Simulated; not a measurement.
# Y2O4Cu2, PBE +U: a self-consistent calculation at fixed positions

Program: an electronic-structure code (development build), plane waves with its own PAW datasets. The cell is a slab in vacuum. It was generated, and needn't be a real material.

## Input

Lengths are in Å, energies in eV and positions fractional. Keys for the starting density, mixing and convergence are left out.

```yaml
crystal:
  lattice:
    - [3.473994, 0.0, 0.0]
    - [1.654171, 3.015008, 0.0]
    - [0.0, 0.0, 26.64188873]
  atoms:
    - { symbol: "Y", position: [0.878658, 0.038166, 0.57191382] }
    - { symbol: "Y", position: [0.912262, 0.027254, 0.35667065] }
    - { symbol: O, position: [0.221938, 0.316621, 0.60957182] }
    - { symbol: O, position: [0.586145, 0.692242, 0.40116508] }
    - { symbol: O, position: [0.336509, 0.34307, 0.31904645] }
    - { symbol: O, position: [0.535648, 0.693005, 0.53030596] }
    - { symbol: Cu, position: [0.156729, 0.350419, 0.68095355], spin: 1.0 }
    - { symbol: Cu, position: [0.591854, 0.628821, 0.46982317], spin: 1.0 }
kpoints:
  mp_grid: { grid: [6, 6, 1], shift: [0.5, 0.5, 0.0] }
magnetization:
  spin_polarized: true
scf:
  occupations: { method: fermi_dirac }
hamiltonian:
  pseudopotentials: { kind: paw }
  xc: pbe
  hubbard:
    projectors: all-electron-ortho-atomic
    sites: [{ species: Cu, l: d, u_eff: 1.4 }]
efield:
  axis: 3
  dipole_correction: true
basis:
  ecutwfc: 420
```

## Result

- Free energy: -23222.5374 eV per cell, -2902.8172 eV per atom (its zero depends on the PAW datasets)
- Energy extrapolated to zero smearing: -23222.4649 eV per cell
- Valence electrons: 84
- k-points at the start of the run: 18
- Spin: collinear
- Total spin moment of the cell: about -0.4 μB

Electrons near each atom are the smooth valence density's integral over a sphere (radii in Å: Y 1.40, O 0.95, Cu 1.40). The spheres may overlap, only waves up to 11 Å⁻¹ are summed, and the values aren't ionic charges. The spin moments are the program's own, from other spheres that don't overlap.

| Atom | Electrons | Spin moment, μB |
|---|---|---|
| Y 1 | 9.13 | 0.00 |
| Y 2 | 9.15 | 0.00 |
| O 3 | 5.75 | 0.00 |
| O 4 | 5.69 | -0.08 |
| O 5 | 5.64 | -0.20 |
| O 6 | 5.89 | -0.01 |
| Cu 7 | 18.22 | 0.00 |
| Cu 8 | 19.60 | -0.07 |

Long-wave Fourier components of the smooth valence density, as its integral over the cell times exp(-iG·r), in electrons:

| h k l | d, Å | Re | Im |
|---|---|---|---|
| 0 0 1 | 26.642 | -60.9 | 5.83 |
| 0 0 2 | 13.321 | 14.0 | -3.25 |
| 0 0 3 | 8.881 | 14.2 | -5.02 |
| 0 0 4 | 6.660 | -6.87 | 8.70 |
| 0 0 5 | 5.328 | -14.2 | -3.47 |
| 0 0 6 | 4.440 | 18.5 | -2.92 |
| 0 0 7 | 3.806 | -1.58 | -0.22 |
| 0 0 8 | 3.330 | -14.9 | 13.1 |
| 1 0 0 | 3.046 | -5.72 | -2.82 |
| 1 0 1 | 3.026 | 23.8 | 6.36 |
| 1 0 -1 | 3.026 | -3.31 | -17.3 |
| 0 1 0 | 3.015 | -15.8 | -2.88 |
| 0 1 1 | 2.996 | 24.2 | -12.4 |
| 0 1 -1 | 2.996 | -2.35 | -0.51 |

This state isn't known to be the ground state.
